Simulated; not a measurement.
# B3WCa4N6, r2SCAN: a self-consistent calculation at fixed positions

Program: an electronic-structure code (development build), plane waves with its own PAW datasets. The cell is a crystal's, with a point defect. It was generated, and needn't be a real material.

## Input

Lengths are in Å, energies in eV and positions fractional. Keys for the starting density, mixing and convergence are left out.

```yaml
crystal:
  lattice:
    - [-3.55044, 3.54711, 3.535619]
    - [3.494498, -3.634183, 3.56675]
    - [3.582559, 3.666303, -3.622692]
  atoms:
    - { symbol: B, position: [0.026998, 0.506635, 0.520219] }
    - { symbol: B, position: [0.47545, 0.995097, 0.485255] }
    - { symbol: B, position: [0.486043, 0.492165, 0.998295] }
    - { symbol: W, position: [0.988434, 0.010008, 0.979138] }
    - { symbol: Ca, position: [0.501804, 0.489101, 0.46817] }
    - { symbol: Ca, position: [0.478402, 0.991821, 0.98535] }
    - { symbol: Ca, position: [0.003272, 0.014908, 0.5167] }
    - { symbol: Ca, position: [0.995695, 0.499512, 0.009906] }
    - { symbol: "N", position: [0.015509, 0.321412, 0.332864] }
    - { symbol: "N", position: [0.299858, 0.008763, 0.309203] }
    - { symbol: "N", position: [0.995479, 0.680578, 0.691631] }
    - { symbol: "N", position: [0.706103, 0.013103, 0.710727] }
    - { symbol: "N", position: [0.279725, 0.287832, 0.981734] }
    - { symbol: "N", position: [0.698385, 0.709902, 0.008606] }
kpoints:
  mp_grid: { grid: [4, 4, 4], shift: [0.5, 0.0, 0.5] }
magnetization:
  spin_polarized: false
scf:
  occupations: { method: fermi_dirac, width: 0.0122 }
  lower_state_search: "off"
hamiltonian:
  pseudopotentials: { kind: paw }
  xc: r2scan
basis:
  ecutwfc: 500
```

## Result

- Free energy: -20474.8961 eV per cell, -1462.4926 eV per atom (its zero depends on the PAW datasets)
- Energy extrapolated to zero smearing: -20474.8946 eV per cell
- Valence electrons: 93
- k-points at the start of the run: 32
- Spin: not polarised

Electrons near each atom are the smooth valence density's integral over a sphere (radii in Å: B 1.15, W 1.40, Ca 1.40, N 1.02). The spheres may overlap, only waves up to 11 Å⁻¹ are summed, and the values aren't ionic charges.

| Atom | Electrons |
|---|---|
| B 1 | 4.66 |
| B 2 | 3.83 |
| B 3 | 3.78 |
| W 4 | 12.83 |
| Ca 5 | 8.60 |
| Ca 6 | 8.59 |
| Ca 7 | 8.61 |
| Ca 8 | 8.59 |
| N 9 | 5.24 |
| N 10 | 5.18 |
| N 11 | 5.19 |
| N 12 | 5.02 |
| N 13 | 5.22 |
| N 14 | 4.98 |

Long-wave Fourier components of the smooth valence density, as its integral over the cell times exp(-iG·r), in electrons:

| h k l | d, Å | Re | Im |
|---|---|---|---|
| 0 1 -1 | 5.122 | 11.8 | -3.08 |
| 0 0 1 | 5.073 | 11.2 | 1.77 |
| 1 0 -1 | 5.052 | 11.2 | -2.35 |
| 1 -1 0 | 5.029 | 11.6 | 1.21 |
| 1 0 0 | 4.999 | 12.9 | -1.43 |
| 0 1 0 | 4.973 | 11.5 | -2.07 |
| 1 -1 1 | 3.606 | -3.18 | 0.85 |
| 1 1 -1 | 3.550 | -2.98 | -1.34 |
| 1 -1 -1 | 3.538 | -1.67 | 1.11 |
| 0 1 -2 | 2.968 | -5.56 | -2.50 |
| 1 1 -2 | 2.948 | -4.91 | -4.39 |
| 1 0 -2 | 2.935 | -3.55 | 2.26 |
| 1 -2 1 | 2.934 | -4.74 | 1.65 |
| 0 2 -1 | 2.908 | -5.35 | -0.39 |

This state isn't known to be the ground state.
